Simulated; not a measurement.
# Zn2AuCu, a composed functional: a self-consistent calculation at fixed positions

Program: an electronic-structure code (development build), plane waves with its own PAW datasets. The cell is strained, with displaced atoms. It was generated, and needn't be a real material.

## Input

Lengths are in Å, energies in eV and positions fractional. Keys for the starting density, mixing and convergence are left out.

```yaml
crystal:
  lattice:
    - [0.00123, 3.008307, 3.000153]
    - [3.066794, -0.057628, 3.059011]
    - [3.06008, 3.060451, -0.050914]
  atoms:
    - { symbol: Zn, position: [0.21957, 0.265302, 0.252255] }
    - { symbol: Zn, position: [0.757565, 0.746817, 0.744157] }
    - { symbol: Au, position: [0.999493, 0.031174, 0.981631] }
    - { symbol: Cu, position: [0.479361, 0.509725, 0.518646], spin: 1.0 }
kpoints:
  mp_grid: { grid: [3, 3, 3], shift: [0, 0, 0] }
magnetization:
  spin_polarized: true
scf:
  occupations: { method: fermi_dirac }
hamiltonian:
  pseudopotentials: { kind: paw }
  xc:
    exchange: pbe
    correlation: pbe
    exx: { coeff: 0.362, omega: 0.236 }
basis:
  ecutwfc: 420
```

## Result

The hybrid ran on the mesh above. Its free energy and density were then corrected to a 5×5×5 mesh, by adding the change that a PBE run showed between the two meshes.

- Free energy: -26416.1453 eV per cell, -6604.0363 eV per atom (its zero depends on the PAW datasets)
- Valence electrons: 62
- k-points at the start of the run: 14
- Spin: collinear, with every site's spin moment under 0.01 μB

Electrons near each atom are the smooth valence density's integral over a sphere (radii in Å: Zn 1.40, Au 1.40, Cu 1.40). The spheres may overlap, only waves up to 11 Å⁻¹ are summed, and the values aren't ionic charges.

| Atom | Electrons |
|---|---|
| Zn 1 | 11.43 |
| Zn 2 | 11.40 |
| Au 3 | 18.08 |
| Cu 4 | 18.56 |

Long-wave Fourier components of the smooth valence density, as its integral over the cell times exp(-iG·r), in electrons:

| h k l | d, Å | Re | Im |
|---|---|---|---|
| 0 1 0 | 3.581 | -3.56 | -1.62 |
| 0 0 1 | 3.571 | -2.72 | 3.38 |
| 1 1 1 | 3.492 | -3.02 | -0.30 |
| 1 0 0 | 3.490 | -0.04 | -1.82 |
| 0 1 1 | 3.063 | 9.41 | -3.14 |
| 1 0 1 | 3.062 | 9.68 | 0.18 |
| 1 1 0 | 3.054 | 9.38 | -1.86 |
| 0 1 -1 | 2.202 | 33.8 | -2.49 |
| 1 -1 0 | 2.167 | 33.1 | 5.36 |
| 1 2 1 | 2.165 | 33.4 | -3.38 |
| 1 1 2 | 2.163 | 33.6 | -0.94 |
| 1 0 -1 | 2.160 | 33.1 | 2.89 |
| 2 1 1 | 2.124 | 32.9 | 1.95 |
| 1 -1 1 | 1.866 | -3.09 | 1.34 |

This state isn't known to be the ground state.
